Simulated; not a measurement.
# Sb2Be2Na2, r2SCAN: a self-consistent calculation at fixed positions

Program: an electronic-structure code (development build), plane waves with its own PAW datasets. The cell matches entry 7221254 of the Crystallography Open Database, at 1.049 times its volume per atom.

## Input

Lengths are in Å, energies in eV and positions fractional. Keys for the starting density, mixing and convergence are left out.

```yaml
crystal:
  lattice:
    - [4.21117069, 0.0, 0.0]
    - [-2.10558535, 3.64698154, 0.0]
    - [0.0, 0.0, 9.47106922]
  atoms:
    - { symbol: Sb, position: [0.3333, 0.6667, 0.25] }
    - { symbol: Sb, position: [0.6666, 0.3333, 0.75] }
    - { symbol: Be, position: [0.3333, 0.6667, 0.75] }
    - { symbol: Be, position: [0.6666, 0.3333, 0.25] }
    - { symbol: Na, position: [0.0, 0.0, 0.0] }
    - { symbol: Na, position: [0.0, 0.0, 0.5] }
kpoints:
  mp_grid: { grid: [5, 5, 2], shift: [0.0, 0.0, 0.5] }
magnetization:
  spin_polarized: false
scf:
  occupations: { method: cold, width: 0.1278 }
  lower_state_search: "off"
hamiltonian:
  pseudopotentials: { kind: paw }
  xc: r2scan
basis:
  ecutwfc: 500
```

## Result

- Free energy: -16163.8909 eV per cell, -2693.9818 eV per atom (its zero depends on the PAW datasets)
- Energy extrapolated to zero smearing: -16163.8909 eV per cell
- Valence electrons: 52
- k-points at the start of the run: 9
- Spin: not polarised

Electrons near each atom are the smooth valence density's integral over a sphere (radii in Å: Sb 1.40, Be 1.31, Na 1.40). The spheres may overlap, only waves up to 11 Å⁻¹ are summed, and the values aren't ionic charges.

| Atom | Electrons |
|---|---|
| Sb 1 | 13.30 |
| Sb 2 | 13.30 |
| Be 3 | 1.75 |
| Be 4 | 1.75 |
| Na 5 | 8.18 |
| Na 6 | 8.18 |

Long-wave Fourier components of the smooth valence density, as its integral over the cell times exp(-iG·r), in electrons:

| h k l | d, Å | Re | Im |
|---|---|---|---|
| 0 0 2 | 4.736 | -10.9 | 0.00 |
| 0 1 0 | 3.647 | 3.08 | 0.00 |
| 1 0 0 | 3.647 | 3.07 | 0.00 |
| 1 -1 0 | 3.647 | 3.07 | 0.00 |
| 0 1 1 | 3.403 | 15.9 | 0.00 |
| 0 1 -1 | 3.403 | -15.9 | 0.00 |
| 1 0 1 | 3.403 | -15.9 | 0.00 |
| 1 0 -1 | 3.403 | 15.9 | 0.00 |
| 1 -1 1 | 3.403 | 15.9 | 0.00 |
| 1 -1 -1 | 3.403 | -15.9 | 0.00 |
| 0 1 2 | 2.889 | 22.2 | 0.00 |
| 0 1 -2 | 2.889 | 22.2 | 0.00 |
| 1 0 2 | 2.889 | 22.2 | 0.00 |
| 1 0 -2 | 2.889 | 22.2 | 0.00 |

This state isn't known to be the ground state.
